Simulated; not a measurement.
# N2Ti2I2, PBE: a self-consistent calculation at fixed positions

Program: an electronic-structure code (development build), plane waves with its own PAW datasets. The cell matches entry 1537488 of the Crystallography Open Database, at 0.990 times its volume per atom.

## Input

Lengths are in Å, energies in eV and positions fractional. Keys for the starting density, mixing and convergence are left out.

```yaml
crystal:
  lattice:
    - [3.927708, 0.0, 0.0]
    - [0.0, 3.503145, 0.0]
    - [0.0, 0.0, 8.924796]
  atoms:
    - { symbol: "N", position: [0.0, 0.0, 0.97] }
    - { symbol: "N", position: [0.5, 0.5, 0.03] }
    - { symbol: Ti, position: [0.0, 0.5, 0.08] }
    - { symbol: Ti, position: [0.5, 0.0, 0.92] }
    - { symbol: I, position: [0.0, 0.0, 0.315] }
    - { symbol: I, position: [0.5, 0.5, 0.685] }
kpoints:
  mp_grid: { grid: [5, 5, 2], shift: [0.5, 0.0, 0.0] }
magnetization:
  spin_polarized: false
scf:
  occupations: { method: fermi_dirac }
  lower_state_search: "off"
hamiltonian:
  pseudopotentials: { kind: paw }
  xc: pbe
basis:
  ecutwfc: 420
```

## Result

- Free energy: -20799.9318 eV per cell, -3466.6553 eV per atom (its zero depends on the PAW datasets)
- Energy extrapolated to zero smearing: -20799.9292 eV per cell
- Valence electrons: 68
- k-points at the start of the run: 18
- Spin: not polarised

Electrons near each atom are the smooth valence density's integral over a sphere (radii in Å: N 1.02, Ti 1.40, I 1.40). The spheres may overlap, only waves up to 11 Å⁻¹ are summed, and the values aren't ionic charges.

| Atom | Electrons |
|---|---|
| N 1 | 5.00 |
| N 2 | 5.00 |
| Ti 3 | 11.58 |
| Ti 4 | 11.58 |
| I 5 | 15.18 |
| I 6 | 15.18 |

Long-wave Fourier components of the smooth valence density, as its integral over the cell times exp(-iG·r), in electrons:

| h k l | d, Å | Re | Im |
|---|---|---|---|
| 0 0 1 | 8.925 | 16.4 | 0.00 |
| 0 0 2 | 4.462 | -0.25 | 0.00 |
| 1 0 1 | 3.595 | 0.00 | -27.7 |
| 1 0 -1 | 3.595 | 0.00 | 27.7 |
| 0 1 1 | 3.261 | 0.00 | -11.2 |
| 0 1 -1 | 3.261 | 0.00 | 11.2 |
| 0 0 3 | 2.975 | 25.7 | 0.00 |
| 1 0 2 | 2.948 | 0.00 | 4.91 |
| 1 0 -2 | 2.948 | 0.00 | -4.91 |
| 0 1 2 | 2.756 | 0.00 | 27.4 |
| 0 1 -2 | 2.756 | 0.00 | -27.4 |
| 1 1 0 | 2.614 | 11.1 | 0.00 |
| 1 -1 0 | 2.614 | 11.1 | 0.00 |
| 1 1 1 | 2.509 | -11.8 | 0.00 |

This state isn't known to be the ground state.
